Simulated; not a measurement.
# GeCsF6, PBE: a self-consistent calculation at fixed positions

Program: an electronic-structure code (development build), plane waves with its own PAW datasets. The cell is a known structure type with other elements put in, then strained and with its atoms displaced. It was generated, and needn't be a real material.

## Input

Lengths are in Å, energies in eV and positions fractional. Keys for the starting density, mixing and convergence are left out.

```yaml
crystal:
  lattice:
    - [4.92937, 0.072158, 0.020699]
    - [-0.616292, 4.818048, -0.00819]
    - [-0.679104, -0.798133, 4.808071]
  atoms:
    - { symbol: Ge, position: [0.010581, 0.046872, 0.002705] }
    - { symbol: Cs, position: [0.526672, 0.493004, 0.49262] }
    - { symbol: F, position: [0.747394, 0.755802, 0.104472] }
    - { symbol: F, position: [0.099271, 0.738696, 0.727573] }
    - { symbol: F, position: [0.762549, 0.09352, 0.745008] }
    - { symbol: F, position: [0.260901, 0.248356, 0.92061] }
    - { symbol: F, position: [0.240543, 0.873164, 0.193781] }
    - { symbol: F, position: [0.887611, 0.233588, 0.25841] }
kpoints:
  mp_grid: { grid: [4, 4, 4], shift: [0.0, 0.0, 0.0] }
magnetization:
  spin_polarized: false
scf:
  occupations: { method: tetrahedron }
  lower_state_search: "off"
hamiltonian:
  pseudopotentials: { kind: paw }
  xc: pbe
basis:
  ecutwfc: 420
```

## Result

- Free energy: -14815.2069 eV per cell, -1851.9009 eV per atom (its zero depends on the PAW datasets)
- Valence electrons: 65
- k-points at the start of the run: 36
- Spin: not polarised

Electrons near each atom are the smooth valence density's integral over a sphere (radii in Å: Ge 1.40, Cs 1.40, F 0.96). The spheres may overlap, only waves up to 11 Å⁻¹ are summed, and the values aren't ionic charges.

| Atom | Electrons |
|---|---|
| Ge 1 | 16.41 |
| Cs 2 | 6.73 |
| F 3 | 6.61 |
| F 4 | 6.59 |
| F 5 | 6.79 |
| F 6 | 6.86 |
| F 7 | 6.71 |
| F 8 | 6.82 |

Long-wave Fourier components of the smooth valence density, as its integral over the cell times exp(-iG·r), in electrons:

| h k l | d, Å | Re | Im |
|---|---|---|---|
| 1 0 0 | 4.839 | 16.2 | 0.62 |
| 0 0 1 | 4.810 | 17.2 | -0.93 |
| 0 1 0 | 4.762 | 15.6 | -2.54 |
| 1 0 -1 | 3.712 | 11.0 | -4.14 |
| 0 1 -1 | 3.699 | 13.8 | -2.28 |
| 1 -1 0 | 3.649 | 12.0 | 2.48 |
| 1 1 0 | 3.186 | 15.9 | -1.77 |
| 1 0 1 | 3.174 | 13.9 | -3.33 |
| 0 1 1 | 3.138 | 15.8 | -2.26 |
| 1 1 -1 | 2.960 | 13.5 | -3.22 |
| 1 -1 1 | 2.918 | 15.1 | 0.80 |
| 1 -1 -1 | 2.896 | 14.2 | 1.91 |
| 1 1 1 | 2.431 | -15.2 | -5.07 |
| 2 0 0 | 2.420 | -6.72 | -0.74 |

This state isn't known to be the ground state.
